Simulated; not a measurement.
# Hf8Ge16, r2SCAN: a self-consistent calculation at fixed positions

Program: an electronic-structure code (development build), plane waves with its own PAW datasets. The cell is strained, with displaced atoms. It was generated, and needn't be a real material.

## Input

Lengths are in Å, energies in eV and positions fractional. Keys for the starting density, mixing and convergence are left out.

```yaml
crystal:
  lattice:
    - [7.779872, -0.00668, 0.007151]
    - [1.951535, -7.607791, -0.011035]
    - [-0.007085, -0.012921, -7.662315]
  atoms:
    - { symbol: Hf, position: [0.040395, 0.768093, 0.379251] }
    - { symbol: Hf, position: [0.050197, 0.778971, 0.892239] }
    - { symbol: Hf, position: [0.541049, 0.817117, 0.35015] }
    - { symbol: Hf, position: [0.548714, 0.799759, 0.864721] }
    - { symbol: Hf, position: [0.432452, 0.210259, 0.095198] }
    - { symbol: Hf, position: [0.441888, 0.200998, 0.630641] }
    - { symbol: Hf, position: [0.929696, 0.208167, 0.085352] }
    - { symbol: Hf, position: [0.96538, 0.199953, 0.645101] }
    - { symbol: Ge, position: [0.389197, 0.497986, 0.359579] }
    - { symbol: Ge, position: [0.393765, 0.514101, 0.919556] }
    - { symbol: Ge, position: [0.849151, 0.535163, 0.363055] }
    - { symbol: Ge, position: [0.861184, 0.47558, 0.861818] }
    - { symbol: Ge, position: [0.13175, 0.478083, 0.119359] }
    - { symbol: Ge, position: [0.145731, 0.4911, 0.636516] }
    - { symbol: Ge, position: [0.609269, 0.510125, 0.107804] }
    - { symbol: Ge, position: [0.641611, 0.502866, 0.659247] }
    - { symbol: Ge, position: [0.190101, 0.141499, 0.378016] }
    - { symbol: Ge, position: [0.206612, 0.118043, 0.863485] }
    - { symbol: Ge, position: [0.743881, 0.087874, 0.389191] }
    - { symbol: Ge, position: [0.720848, 0.110328, 0.870134] }
    - { symbol: Ge, position: [0.27041, 0.878664, 0.134101] }
    - { symbol: Ge, position: [0.25712, 0.881602, 0.611461] }
    - { symbol: Ge, position: [0.764967, 0.866987, 0.125156] }
    - { symbol: Ge, position: [0.775276, 0.862165, 0.594744] }
kpoints:
  mp_grid: { grid: [3, 3, 3], shift: [0.0, 0.5, 0.0] }
magnetization:
  spin_polarized: false
scf:
  occupations: { method: methfessel_paxton, width: 0.0135 }
  lower_state_search: "off"
hamiltonian:
  pseudopotentials: { kind: paw }
  xc: r2scan
basis:
  ecutwfc: 500
```

## Result

- Free energy: -194717.0619 eV per cell, -8113.2109 eV per atom (its zero depends on the PAW datasets)
- Energy extrapolated to zero smearing: -194717.0618 eV per cell
- Valence electrons: 432
- k-points at the start of the run: 14
- Spin: not polarised

Electrons near each atom are the smooth valence density's integral over a sphere (radii in Å: Hf 1.40, Ge 1.40). The spheres may overlap, only waves up to 11 Å⁻¹ are summed, and the values aren't ionic charges.

| Atom | Electrons |
|---|---|
| Hf 1 | 24.00 |
| Hf 2 | 23.84 |
| Hf 3 | 24.04 |
| Hf 4 | 23.92 |
| Hf 5 | 23.92 |
| Hf 6 | 23.83 |
| Hf 7 | 23.99 |
| Hf 8 | 24.08 |
| Ge 9 | 12.92 |
| Ge 10 | 13.32 |
| Ge 11 | 12.99 |
| Ge 12 | 13.27 |
| Ge 13 | 13.04 |
| Ge 14 | 12.91 |
| Ge 15 | 13.27 |
| Ge 16 | 13.07 |
| Ge 17 | 13.02 |
| Ge 18 | 13.35 |
| Ge 19 | 13.17 |
| Ge 20 | 13.24 |
| Ge 21 | 13.11 |
| Ge 22 | 13.11 |
| Ge 23 | 13.26 |
| Ge 24 | 13.23 |

Long-wave Fourier components of the smooth valence density, as the integral over the cell of the density times exp(-iG·r), in electrons:

| h k l | d, Å | Re | Im |
|---|---|---|---|
| 0 0 1 | 7.662 | 14.9 | 6.78 |
| 0 1 0 | 7.606 | 22.8 | 3.78 |
| 1 0 0 | 7.534 | 1.53 | 0.51 |
| 1 1 0 | 6.178 | -8.28 | -2.47 |
| 0 1 1 | 5.407 | 8.78 | -7.05 |
| 0 1 -1 | 5.389 | -25.7 | -11.3 |
| 1 0 -1 | 5.379 | -5.40 | -4.12 |
| 1 0 1 | 5.365 | -8.16 | 5.52 |
| 1 1 1 | 4.811 | 21.9 | -0.75 |
| 1 1 -1 | 4.808 | 0.54 | -9.59 |
| 1 -1 0 | 4.789 | 9.34 | 5.59 |
| 1 -1 -1 | 4.068 | -6.15 | 7.52 |
| 1 -1 1 | 4.054 | 1.00 | 1.81 |
| 0 0 2 | 3.831 | 9.15 | 2.88 |

This state isn't known to be the ground state.
